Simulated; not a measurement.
# Ag3La, PBE: a self-consistent calculation at fixed positions

Program: an electronic-structure code (development build), plane waves with its own PAW datasets. The cell is a known structure type with other elements put in, then strained and with its atoms displaced. It was generated, and needn't be a real material.

## Input

Lengths are in Å, energies in eV and positions fractional. Keys for the starting density, mixing and convergence are left out.

```yaml
crystal:
  lattice:
    - [4.311408, 0.005638, 0.013463]
    - [0.005638, 4.297527, -0.006479]
    - [0.013463, -0.006479, 4.293167]
  atoms:
    - { symbol: Ag, position: [0.976462, 0.503249, 0.507309] }
    - { symbol: Ag, position: [0.506634, 0.016623, 0.511417] }
    - { symbol: Ag, position: [0.492819, 0.522212, 0.003022] }
    - { symbol: La, position: [0.982952, 0.997064, 0.979535] }
kpoints:
  mp_grid: { grid: [4, 4, 4], shift: [0.0, 0.5, 0.5] }
magnetization:
  spin_polarized: false
scf:
  occupations: { method: fermi_dirac }
  lower_state_search: "off"
hamiltonian:
  pseudopotentials: { kind: paw }
  xc: pbe
basis:
  ecutwfc: 420
```

## Result

- Free energy: -29021.0265 eV per cell, -7255.2566 eV per atom (its zero depends on the PAW datasets)
- Energy extrapolated to zero smearing: -29020.9698 eV per cell
- Valence electrons: 68
- k-points at the start of the run: 32
- Spin: not polarised

Electrons near each atom are the smooth valence density's integral over a sphere (radii in Å: Ag 1.40, La 1.40). The spheres may overlap, only waves up to 11 Å⁻¹ are summed, and the values aren't ionic charges.

| Atom | Electrons |
|---|---|
| Ag 1 | 18.18 |
| Ag 2 | 18.18 |
| Ag 3 | 18.17 |
| La 4 | 8.37 |

Long-wave Fourier components of the smooth valence density, as its integral over the cell times exp(-iG·r), in electrons:

| h k l | d, Å | Re | Im |
|---|---|---|---|
| 1 0 0 | 4.311 | -9.18 | 2.91 |
| 0 1 0 | 4.298 | -8.94 | 0.98 |
| 0 0 1 | 4.293 | -9.00 | 2.36 |
| 1 0 1 | 3.052 | -8.77 | -2.12 |
| 1 1 0 | 3.048 | -8.49 | -0.45 |
| 0 1 -1 | 3.042 | -8.56 | 1.83 |
| 1 -1 0 | 3.040 | -8.66 | -0.20 |
| 0 1 1 | 3.033 | -8.33 | 4.00 |
| 1 0 -1 | 3.033 | -8.37 | -2.96 |
| 1 -1 1 | 2.489 | 34.7 | 3.56 |
| 1 1 1 | 2.488 | 34.5 | -1.99 |
| 1 1 -1 | 2.482 | 34.7 | 0.23 |
| 1 -1 -1 | 2.473 | 34.2 | 5.74 |
| 2 0 0 | 2.156 | 28.9 | 3.11 |

This state isn't known to be the ground state.
